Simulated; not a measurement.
# S4YInCdAu2Sb4La2, r2SCAN: a self-consistent calculation at fixed positions

Program: an electronic-structure code (development build), plane waves with its own PAW datasets. The cell is a stack of two films. It was generated, and needn't be a real material.

## Input

Lengths are in Å, energies in eV and positions fractional. Keys for the starting density, mixing and convergence are left out.

```yaml
crystal:
  lattice:
    - [4.107573, -0.012375, 0.011778]
    - [0.0357, -11.802264, -0.025168]
    - [0.022972, 0.017017, 8.023095]
  atoms:
    - { symbol: S, position: [0.683014, 0.605866, 0.326347] }
    - { symbol: S, position: [0.208873, 0.364846, 0.1997] }
    - { symbol: "Y", position: [0.206668, 0.55557, 0.212863] }
    - { symbol: In, position: [0.245505, 0.07743, 0.21008] }
    - { symbol: Cd, position: [0.71814, 0.803095, 0.350037] }
    - { symbol: S, position: [0.717183, 0.187788, 0.076348] }
    - { symbol: S, position: [0.248387, 0.867427, 0.228922] }
    - { symbol: Au, position: [0.796282, 0.044122, 0.594866] }
    - { symbol: Au, position: [0.325224, 0.115203, 0.835486] }
    - { symbol: Sb, position: [0.321204, 0.199425, 0.501996] }
    - { symbol: Sb, position: [0.814633, 0.973836, 0.908505] }
    - { symbol: La, position: [0.280801, 0.835622, 0.719027] }
    - { symbol: La, position: [0.799908, 0.336099, 0.705639] }
    - { symbol: Sb, position: [0.799057, 0.630036, 0.838572] }
    - { symbol: Sb, position: [0.339604, 0.553856, 0.60428] }
kpoints:
  mp_grid: { grid: [5, 2, 3], shift: [0.0, 0.0, 0.0] }
magnetization:
  spin_polarized: false
scf:
  occupations: { method: fermi_dirac }
  lower_state_search: "off"
hamiltonian:
  pseudopotentials: { kind: paw }
  xc: r2scan
basis:
  ecutwfc: 500
```

## Result

- Free energy: -86221.0308 eV per cell, -5748.0687 eV per atom (its zero depends on the PAW datasets)
- Energy extrapolated to zero smearing: -86220.9200 eV per cell
- Valence electrons: 188
- k-points at the start of the run: 16
- Spin: not polarised

Electrons near each atom are the smooth valence density's integral over a sphere (radii in Å: S 1.32, Y 1.40, In 1.40, Cd 1.40, Au 1.40, Sb 1.40, La 1.40). The spheres may overlap, only waves up to 11 Å⁻¹ are summed, and the values aren't ionic charges.

| Atom | Electrons |
|---|---|
| S 1 | 5.82 |
| S 2 | 5.39 |
| Y 3 | 9.46 |
| In 4 | 11.43 |
| Cd 5 | 18.99 |
| S 6 | 5.20 |
| S 7 | 5.46 |
| Au 8 | 17.93 |
| Au 9 | 17.99 |
| Sb 10 | 13.23 |
| Sb 11 | 13.31 |
| La 12 | 8.23 |
| La 13 | 8.17 |
| Sb 14 | 13.15 |
| Sb 15 | 13.16 |

Long-wave Fourier components of the smooth valence density, as its integral over the cell times exp(-iG·r), in electrons:

| h k l | d, Å | Re | Im |
|---|---|---|---|
| 0 1 0 | 11.802 | 32.0 | 0.98 |
| 0 0 1 | 8.023 | -17.0 | 17.0 |
| 0 1 -1 | 6.648 | -7.55 | -11.0 |
| 0 1 1 | 6.622 | 17.7 | 6.31 |
| 0 2 0 | 5.901 | 15.0 | -37.2 |
| 0 2 -1 | 4.763 | -7.39 | -16.5 |
| 0 2 1 | 4.744 | 27.3 | 12.2 |
| 1 0 0 | 4.107 | -7.03 | 1.28 |
| 0 0 2 | 4.011 | -24.9 | 6.81 |
| 0 3 0 | 3.934 | -12.5 | -1.35 |
| 1 1 0 | 3.887 | -24.4 | 10.8 |
| 1 -1 0 | 3.872 | 27.0 | 4.95 |
| 0 1 -2 | 3.803 | 29.2 | -26.5 |
| 0 1 2 | 3.793 | -14.6 | -4.74 |

This state isn't known to be the ground state.
